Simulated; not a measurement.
# MgEr, a composed functional: a self-consistent calculation at fixed positions

Program: an electronic-structure code (development build), plane waves with its own PAW datasets. The cell is a known structure type with other elements put in, at an estimated volume. It was generated, and needn't be a real material.

## Input

Lengths are in Å, energies in eV and positions fractional. Keys for the starting density, mixing and convergence are left out.

```yaml
crystal:
  lattice:
    - [0.0, 2.481332, 2.481332]
    - [2.481332, 0.0, 2.481332]
    - [2.481332, 2.481332, 0.0]
  atoms:
    - { symbol: Mg, position: [0.0, 0.0, 0.0] }
    - { symbol: Er, position: [0.5, 0.5, 0.5] }
kpoints:
  mp_grid: { grid: [6, 6, 6], shift: [0.0, 0.0, 0.0] }
magnetization:
  spin_polarized: false
scf:
  occupations: { method: fermi_dirac }
  lower_state_search: "off"
hamiltonian:
  pseudopotentials: { kind: paw }
  xc: { exchange: { rpw86: 0.36, rpbe: 0.64 }, correlation: vwn5 }
basis:
  ecutwfc: 420
```

## Result

- Free energy: -14133.4373 eV per cell, -7066.7186 eV per atom (its zero depends on the PAW datasets)
- Energy extrapolated to zero smearing: -14133.2510 eV per cell
- Valence electrons: 32
- k-points at the start of the run: 16
- Spin: not polarised

Electrons near each atom are the smooth valence density's integral over a sphere (radii in Å: Mg 1.40, Er 1.40). The spheres may overlap, only waves up to 11 Å⁻¹ are summed, and the values aren't ionic charges.

| Atom | Electrons |
|---|---|
| Mg 1 | 9.90 |
| Er 2 | 20.71 |

Long-wave Fourier components of the smooth valence density, as the integral over the cell of the density times exp(-iG·r), in electrons:

| h k l | d, Å | Re | Im |
|---|---|---|---|
| 0 0 1 | 2.865 | -7.20 | 0.00 |
| 0 1 0 | 2.865 | -7.20 | 0.00 |
| 1 0 0 | 2.865 | -7.20 | 0.00 |
| 1 1 1 | 2.865 | -7.20 | 0.00 |
| 0 1 1 | 2.481 | 19.0 | 0.00 |
| 1 0 1 | 2.481 | 19.0 | 0.00 |
| 1 1 0 | 2.481 | 19.0 | 0.00 |
| 0 1 -1 | 1.755 | 13.9 | 0.00 |
| 1 0 -1 | 1.755 | 13.9 | 0.00 |
| 1 1 2 | 1.755 | 13.9 | 0.00 |
| 1 2 1 | 1.755 | 13.9 | 0.00 |
| 1 -1 0 | 1.755 | 13.9 | 0.00 |
| 2 1 1 | 1.755 | 13.9 | 0.00 |
| 0 1 2 | 1.496 | -2.07 | 0.00 |

This state isn't known to be the ground state. Spin polarisation was switched off, and a magnetic state may lie much lower.
